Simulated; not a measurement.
# Cr2Bi4, LDA: a self-consistent calculation at fixed positions

Program: an electronic-structure code (development build), plane waves with its own PAW datasets. The cell is a known structure type with other elements put in, at an estimated volume. It was generated, and needn't be a real material.

## Input

Lengths are in Å, energies in eV and positions fractional. Keys for the starting density, mixing and convergence are left out.

```yaml
crystal:
  lattice:
    - [0.0, 4.0885979, 0.0]
    - [6.47857072, -2.04429895, 0.0]
    - [1.06307565, 0.0, -5.47504498]
  atoms:
    - { symbol: Cr, position: [0.23124, 0.46248, 0.6517] }
    - { symbol: Cr, position: [0.76876, 0.53752, 0.3483] }
    - { symbol: Bi, position: [0.41717, 0.83434, 0.3019] }
    - { symbol: Bi, position: [0.58283, 0.16566, 0.6981] }
    - { symbol: Bi, position: [0.15928, 0.31856, 0.17996] }
    - { symbol: Bi, position: [0.84072, 0.68144, 0.82004] }
kpoints:
  mp_grid: { grid: [5, 3, 4], shift: [0.0, 0.5, 0.5] }
magnetization:
  spin_polarized: false
scf:
  occupations: { method: methfessel_paxton, width: 0.1482 }
  lower_state_search: "off"
hamiltonian:
  pseudopotentials: { kind: paw }
  xc: lda
basis:
  ecutwfc: 420
```

## Result

- Free energy: -54986.8504 eV per cell, -9164.4751 eV per atom (its zero depends on the PAW datasets)
- Energy extrapolated to zero smearing: -54986.8495 eV per cell
- Valence electrons: 88
- k-points at the start of the run: 30
- Spin: not polarised

Electrons near each atom are the smooth valence density's integral over a sphere (radii in Å: Cr 1.40, Bi 1.40). The spheres may overlap, only waves up to 11 Å⁻¹ are summed, and the values aren't ionic charges.

| Atom | Electrons |
|---|---|
| Cr 1 | 13.48 |
| Cr 2 | 13.48 |
| Bi 3 | 12.90 |
| Bi 4 | 12.90 |
| Bi 5 | 12.92 |
| Bi 6 | 12.92 |

Long-wave Fourier components of the smooth valence density, as its integral over the cell times exp(-iG·r), in electrons:

| h k l | d, Å | Re | Im |
|---|---|---|---|
| 0 1 0 | 6.360 | -22.4 | 0.00 |
| 0 0 1 | 5.475 | -11.6 | 0.00 |
| 0 1 1 | 4.606 | 9.91 | 0.00 |
| 1 0 0 | 3.892 | -3.97 | 0.00 |
| 1 -1 0 | 3.892 | -3.97 | 0.00 |
| 0 1 -1 | 3.806 | 1.53 | 0.00 |
| 1 0 1 | 3.264 | 2.29 | 0.00 |
| 1 -1 -1 | 3.264 | 2.28 | 0.00 |
| 0 2 0 | 3.180 | -1.64 | 0.00 |
| 1 0 -1 | 3.088 | 11.5 | 0.00 |
| 1 -1 1 | 3.088 | 11.5 | 0.00 |
| 0 2 1 | 3.010 | 5.33 | 0.00 |
| 1 1 0 | 2.943 | -21.8 | 0.00 |
| 1 -2 0 | 2.943 | -21.8 | 0.00 |

This state isn't known to be the ground state.
